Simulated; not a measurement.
# HgSnCu2S4, r2SCAN: a self-consistent calculation at fixed positions

Program: an electronic-structure code (development build), plane waves with its own PAW datasets. The cell is strained, with displaced atoms. It was generated, and needn't be a real material.

## Input

Lengths are in Å, energies in eV and positions fractional. Keys for the starting density, mixing and convergence are left out.

```yaml
crystal:
  lattice:
    - [-0.009735, 5.379091, -0.121246]
    - [5.604912, -0.009735, -0.077935]
    - [2.873432, 2.802669, -5.387217]
  atoms:
    - { symbol: Hg, position: [0.945909, 0.980379, 0.033209] }
    - { symbol: Sn, position: [0.540581, 0.476319, 0.001537] }
    - { symbol: Cu, position: [0.247412, 0.80486, 0.476164] }
    - { symbol: Cu, position: [0.745508, 0.178833, 0.54029] }
    - { symbol: S, position: [0.702285, 0.604848, 0.245729] }
    - { symbol: S, position: [0.349158, 0.859623, 0.776425] }
    - { symbol: S, position: [0.097825, 0.08865, 0.293435] }
    - { symbol: S, position: [0.830003, 0.379359, 0.776415] }
kpoints:
  mp_grid: { grid: [4, 4, 4], shift: [0.0, 0.0, 0.5] }
magnetization:
  spin_polarized: true
scf:
  occupations: { method: fermi_dirac, width: 0.0102 }
hamiltonian:
  pseudopotentials: { kind: paw }
  xc: r2scan
basis:
  ecutwfc: 500
```

## Result

- Free energy: -36748.9543 eV per cell, -4593.6193 eV per atom (its zero depends on the PAW datasets)
- Energy extrapolated to zero smearing: -36748.9543 eV per cell
- Valence electrons: 96
- k-points at the start of the run: 32
- Spin: collinear, with every site's spin moment under 0.01 μB

Electrons near each atom are the smooth valence density's integral over a sphere (radii in Å: Hg 1.40, Sn 1.40, Cu 1.40, S 1.32). The spheres may overlap, only waves up to 11 Å⁻¹ are summed, and the values aren't ionic charges.

| Atom | Electrons |
|---|---|
| Hg 1 | 19.20 |
| Sn 2 | 12.78 |
| Cu 3 | 18.80 |
| Cu 4 | 18.84 |
| S 5 | 6.00 |
| S 6 | 5.51 |
| S 7 | 5.82 |
| S 8 | 6.02 |

Long-wave Fourier components of the smooth valence density, as its integral over the cell times exp(-iG·r), in electrons:

| h k l | d, Å | Re | Im |
|---|---|---|---|
| 0 0 1 | 5.282 | -5.59 | -1.85 |
| 0 1 1 | 5.009 | -2.18 | -2.64 |
| 0 1 0 | 4.893 | 18.4 | 1.84 |
| 1 0 1 | 4.880 | -0.47 | 3.38 |
| 1 0 0 | 4.706 | 6.42 | 9.99 |
| 1 -1 0 | 3.888 | -6.85 | -3.52 |
| 1 1 1 | 3.870 | -7.37 | 3.33 |
| 1 1 2 | 3.202 | 53.3 | 10.3 |
| 1 -1 1 | 3.150 | 42.9 | -16.1 |
| 1 -1 -1 | 3.112 | 47.4 | 13.0 |
| 1 1 0 | 3.047 | 47.9 | -3.51 |
| 0 1 2 | 3.020 | 5.02 | -4.18 |
| 1 0 2 | 3.008 | 16.0 | 0.02 |
| 0 1 -1 | 2.944 | -13.3 | 1.86 |

This state isn't known to be the ground state.
